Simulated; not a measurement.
# PrO2, LDA +U with spin-orbit coupling: a self-consistent calculation at fixed positions

Program: an electronic-structure code (development build), plane waves with its own PAW datasets. The cell is a known structure type with other elements put in, at an estimated volume. It was generated, and needn't be a real material.

## Input

Lengths are in Å, energies in eV and positions fractional. Keys for the starting density, mixing and convergence are left out.

```yaml
crystal:
  lattice:
    - [0.0, 2.6843247, 2.6843247]
    - [2.6843247, 0.0, 2.6843247]
    - [2.6843247, 2.6843247, 0.0]
  atoms:
    - { symbol: Pr, position: [0.0, 0.0, 0.0] }
    - { symbol: O, position: [0.25, 0.25, 0.25] }
    - { symbol: O, position: [0.75, 0.75, 0.75] }
kpoints:
  mp_grid: { grid: [6, 6, 6], shift: [0.0, 0.0, 0.0] }
magnetization:
  noncollinear: true
  spin_orbit: true
scf:
  occupations: { method: fermi_dirac, width: 0.0128 }
hamiltonian:
  pseudopotentials: { kind: paw_fr }
  xc: lda
  hubbard:
    projectors: all-electron-ortho-atomic
    sites: [{ species: Pr, l: f, u_eff: 5.24 }]
basis:
  ecutwfc: 420
```

## Result

- Free energy: -7870.5508 eV per cell, -2623.5169 eV per atom (its zero depends on the PAW datasets)
- Energy extrapolated to zero smearing: -7870.5499 eV per cell
- Valence electrons: 25
- k-points at the start of the run: 112 (the crystal's symmetry wasn't imposed)
- Spin: spinor wavefunctions, with every site's spin moment under 0.01 μB

Electrons near each atom are the smooth valence density's integral over a sphere (radii in Å: Pr 1.40, O 0.95). The spheres may overlap, only waves up to 11 Å⁻¹ are summed, and the values aren't ionic charges.

| Atom | Electrons |
|---|---|
| Pr 1 | 10.55 |
| O 2 | 5.67 |
| O 3 | 5.67 |

Eigenvalues of the Hubbard occupation matrices (spin and orbital together):

- Pr 1 4f: 0.02 0.02 0.02 0.02 0.03 0.03 0.03 0.03 0.04 0.04 0.11 0.11 0.75 0.75

Long-wave Fourier components of the smooth valence density, as its integral over the cell times exp(-iG·r), in electrons:

| h k l | d, Å | Re | Im |
|---|---|---|---|
| 0 0 1 | 3.100 | 5.81 | 0.00 |
| 0 1 0 | 3.100 | 5.81 | 0.00 |
| 1 0 0 | 3.100 | 5.81 | 0.00 |
| 1 1 1 | 3.100 | 5.81 | 0.00 |
| 0 1 1 | 2.684 | -3.71 | 0.00 |
| 1 0 1 | 2.684 | -3.71 | 0.00 |
| 1 1 0 | 2.684 | -3.71 | 0.00 |
| 0 1 -1 | 1.898 | 7.51 | 0.00 |
| 1 0 -1 | 1.898 | 7.51 | 0.00 |
| 1 1 2 | 1.898 | 7.51 | 0.00 |
| 1 2 1 | 1.898 | 7.50 | 0.00 |
| 1 -1 0 | 1.898 | 7.50 | 0.00 |
| 2 1 1 | 1.898 | 7.50 | 0.00 |
| 0 1 2 | 1.619 | 0.88 | 0.00 |

A later search on this cell and these settings reached a state 259 meV per atom lower, so the state above isn't the ground state. An open f shell has many self-consistent states, and a run often ends in a higher one.
